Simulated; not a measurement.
# TmRu3B, PBE: a self-consistent calculation at fixed positions

Program: an electronic-structure code (development build), plane waves with its own PAW datasets. The cell is a known structure type with other elements put in, then strained and with its atoms displaced. It was generated, and needn't be a real material.

## Input

Lengths are in Å, energies in eV and positions fractional. Keys for the starting density, mixing and convergence are left out.

```yaml
crystal:
  lattice:
    - [3.892639, 0.018737, -0.004558]
    - [0.018737, 3.947796, 0.084499]
    - [-0.004558, 0.084499, 3.95265]
  atoms:
    - { symbol: Tm, position: [0.994442, 0.974334, 0.005233] }
    - { symbol: Ru, position: [0.007192, 0.483445, 0.470396] }
    - { symbol: Ru, position: [0.506618, 0.998746, 0.481727] }
    - { symbol: Ru, position: [0.472179, 0.50106, 0.000255] }
    - { symbol: B, position: [0.50065, 0.50375, 0.452517] }
kpoints:
  mp_grid: { grid: [5, 5, 5], shift: [0.0, 0.5, 0.5] }
magnetization:
  spin_polarized: false
scf:
  occupations: { method: fermi_dirac }
  lower_state_search: "off"
hamiltonian:
  pseudopotentials: { kind: paw }
  xc: pbe
basis:
  ecutwfc: 420
```

## Result

- Free energy: -30701.5512 eV per cell, -6140.3102 eV per atom (its zero depends on the PAW datasets)
- Energy extrapolated to zero smearing: -30701.3413 eV per cell
- Valence electrons: 74
- k-points at the start of the run: 63
- Spin: not polarised

Electrons near each atom are the smooth valence density's integral over a sphere (radii in Å: Tm 1.40, Ru 1.40, B 1.15). The spheres may overlap, only waves up to 11 Å⁻¹ are summed, and the values aren't ionic charges.

| Atom | Electrons |
|---|---|
| Tm 1 | 21.50 |
| Ru 2 | 15.91 |
| Ru 3 | 15.84 |
| Ru 4 | 15.93 |
| B 5 | 4.58 |

Long-wave Fourier components of the smooth valence density, as its integral over the cell times exp(-iG·r), in electrons:

| h k l | d, Å | Re | Im |
|---|---|---|---|
| 0 0 1 | 3.950 | 4.70 | -4.78 |
| 0 1 0 | 3.945 | 4.17 | 1.91 |
| 1 0 0 | 3.893 | 4.52 | -1.46 |
| 0 1 1 | 2.853 | 6.90 | 3.95 |
| 1 1 0 | 2.784 | 6.93 | 4.19 |
| 1 0 -1 | 2.776 | 7.48 | -0.32 |
| 1 0 1 | 2.769 | 7.44 | -1.70 |
| 1 -1 0 | 2.757 | 7.14 | 1.53 |
| 0 1 -1 | 2.733 | 6.93 | 2.69 |
| 1 1 1 | 2.307 | 33.2 | 5.36 |
| 1 -1 -1 | 2.296 | 32.9 | -3.16 |
| 1 1 -1 | 2.246 | 32.1 | 2.46 |
| 1 -1 1 | 2.228 | 32.1 | -0.38 |
| 0 0 2 | 1.975 | 28.1 | 2.87 |

This state isn't known to be the ground state.
